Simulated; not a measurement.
# Si2Bi2Ta2, PBE with spin-orbit coupling: a self-consistent calculation at fixed positions

Program: an electronic-structure code (development build), plane waves with its own PAW datasets. The cell is a known structure type with other elements put in, then strained and with its atoms displaced. It was generated, and needn't be a real material.

## Input

Lengths are in Å, energies in eV and positions fractional. Keys for the starting density, mixing and convergence are left out.

```yaml
crystal:
  lattice:
    - [3.695757, -0.102214, -0.004642]
    - [-0.102214, 3.72174, 0.045571]
    - [-0.010423, 0.102329, 8.216432]
  atoms:
    - { symbol: Si, position: [0.143139, 0.06696, 0.987401] }
    - { symbol: Si, position: [0.631706, 0.471057, 0.006397] }
    - { symbol: Bi, position: [0.488607, 0.960843, 0.614717] }
    - { symbol: Bi, position: [0.015743, 0.488436, 0.395168] }
    - { symbol: Ta, position: [0.45953, 0.962013, 0.254055] }
    - { symbol: Ta, position: [0.934963, 0.541885, 0.698596] }
kpoints:
  mp_grid: { grid: [5, 5, 3], shift: [0.0, 0.5, 0.0] }
magnetization:
  noncollinear: true
  spin_orbit: true
scf:
  occupations: { method: fermi_dirac }
hamiltonian:
  pseudopotentials: { kind: paw_fr }
  xc: pbe
basis:
  ecutwfc: 420
```

## Result

- Free energy: -46052.2366 eV per cell, -7675.3728 eV per atom (its zero depends on the PAW datasets)
- Energy extrapolated to zero smearing: -46052.2058 eV per cell
- Valence electrons: 64
- k-points at the start of the run: 38
- Spin: spinor wavefunctions, with every site's spin moment under 0.01 μB

Electrons near each atom are the smooth valence density's integral over a sphere (radii in Å: Si 1.40, Bi 1.40, Ta 1.40). The spheres may overlap, only waves up to 11 Å⁻¹ are summed, and the values aren't ionic charges.

| Atom | Electrons |
|---|---|
| Si 1 | 3.45 |
| Si 2 | 3.43 |
| Bi 3 | 13.49 |
| Bi 4 | 13.41 |
| Ta 5 | 11.30 |
| Ta 6 | 11.65 |

Long-wave Fourier components of the smooth valence density, as its integral over the cell times exp(-iG·r), in electrons:

| h k l | d, Å | Re | Im |
|---|---|---|---|
| 0 0 1 | 8.215 | -18.2 | 0.17 |
| 0 0 2 | 4.107 | -7.86 | -5.00 |
| 0 1 0 | 3.717 | -0.38 | 4.71 |
| 1 0 0 | 3.692 | -0.47 | -0.53 |
| 0 1 1 | 3.418 | 0.67 | -5.59 |
| 1 0 -1 | 3.369 | 2.31 | -2.35 |
| 1 0 1 | 3.365 | -7.23 | 2.71 |
| 0 1 -1 | 3.355 | 4.45 | 0.16 |
| 0 1 2 | 2.790 | 1.06 | -13.2 |
| 1 0 -2 | 2.748 | 0.39 | -11.2 |
| 1 0 2 | 2.744 | 3.93 | 9.82 |
| 0 0 3 | 2.738 | 13.5 | 1.97 |
| 0 1 -2 | 2.723 | -5.22 | 6.78 |
| 1 -1 0 | 2.694 | -22.9 | -2.34 |

This state isn't known to be the ground state.
